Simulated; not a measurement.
# Li4Si2Ba2, PBE: a self-consistent calculation at fixed positions

Program: an electronic-structure code (development build), plane waves with its own PAW datasets. The cell matches entry 7221325 of the Crystallography Open Database, at 1.023 times its volume per atom.

## Input

Lengths are in Å, energies in eV and positions fractional. Keys for the starting density, mixing and convergence are left out.

```yaml
crystal:
  lattice:
    - [4.776212, 0.0, 0.0]
    - [0.0, 6.801567, 0.0]
    - [0.0, 0.0, 6.297747]
  atoms:
    - { symbol: Li, position: [0.0, 0.25, 0.598] }
    - { symbol: Li, position: [0.0, 0.75, 0.598] }
    - { symbol: Li, position: [0.5, 0.25, 0.402] }
    - { symbol: Li, position: [0.5, 0.75, 0.402] }
    - { symbol: Si, position: [0.0, 0.5, 0.302] }
    - { symbol: Si, position: [0.5, 0.0, 0.698] }
    - { symbol: Ba, position: [0.0, 0.0, 0.098] }
    - { symbol: Ba, position: [0.5, 0.5, 0.902] }
kpoints:
  mp_grid: { grid: [4, 3, 3], shift: [0.5, 0.5, 0.5] }
magnetization:
  spin_polarized: false
scf:
  occupations: { method: fermi_dirac, width: 0.0211 }
  lower_state_search: "off"
hamiltonian:
  pseudopotentials: { kind: paw }
  xc: pbe
basis:
  ecutwfc: 420
```

## Result

- Free energy: -13991.2869 eV per cell, -1748.9109 eV per atom (its zero depends on the PAW datasets)
- Energy extrapolated to zero smearing: -13991.2869 eV per cell
- Valence electrons: 40
- k-points at the start of the run: 8
- Spin: not polarised

Electrons near each atom are the smooth valence density's integral over a sphere (radii in Å: Li 1.40, Si 1.40, Ba 1.40). The spheres may overlap, only waves up to 11 Å⁻¹ are summed, and the values aren't ionic charges.

| Atom | Electrons |
|---|---|
| Li 1 | 2.67 |
| Li 2 | 2.67 |
| Li 3 | 2.67 |
| Li 4 | 2.67 |
| Si 5 | 3.06 |
| Si 6 | 3.06 |
| Ba 7 | 7.36 |
| Ba 8 | 7.36 |

Long-wave Fourier components of the smooth valence density, as the integral over the cell of the density times exp(-iG·r), in electrons:

| h k l | d, Å | Re | Im |
|---|---|---|---|
| 0 0 1 | 6.298 | 1.68 | 0.00 |
| 0 1 1 | 4.621 | 0.00 | -1.99 |
| 0 1 -1 | 4.621 | 0.00 | 1.99 |
| 1 1 0 | 3.909 | 6.09 | 0.00 |
| 1 -1 0 | 3.909 | 6.09 | 0.00 |
| 1 0 1 | 3.806 | 0.00 | -4.58 |
| 1 0 -1 | 3.806 | 0.00 | 4.58 |
| 0 2 0 | 3.401 | 3.58 | 0.00 |
| 1 1 1 | 3.321 | 7.52 | 0.00 |
| 1 1 -1 | 3.321 | 7.52 | 0.00 |
| 1 -1 1 | 3.321 | 7.52 | 0.00 |
| 1 -1 -1 | 3.321 | 7.52 | 0.00 |
| 0 0 2 | 3.149 | 3.17 | 0.00 |
| 0 2 1 | 2.992 | 11.0 | 0.00 |

This state isn't known to be the ground state.
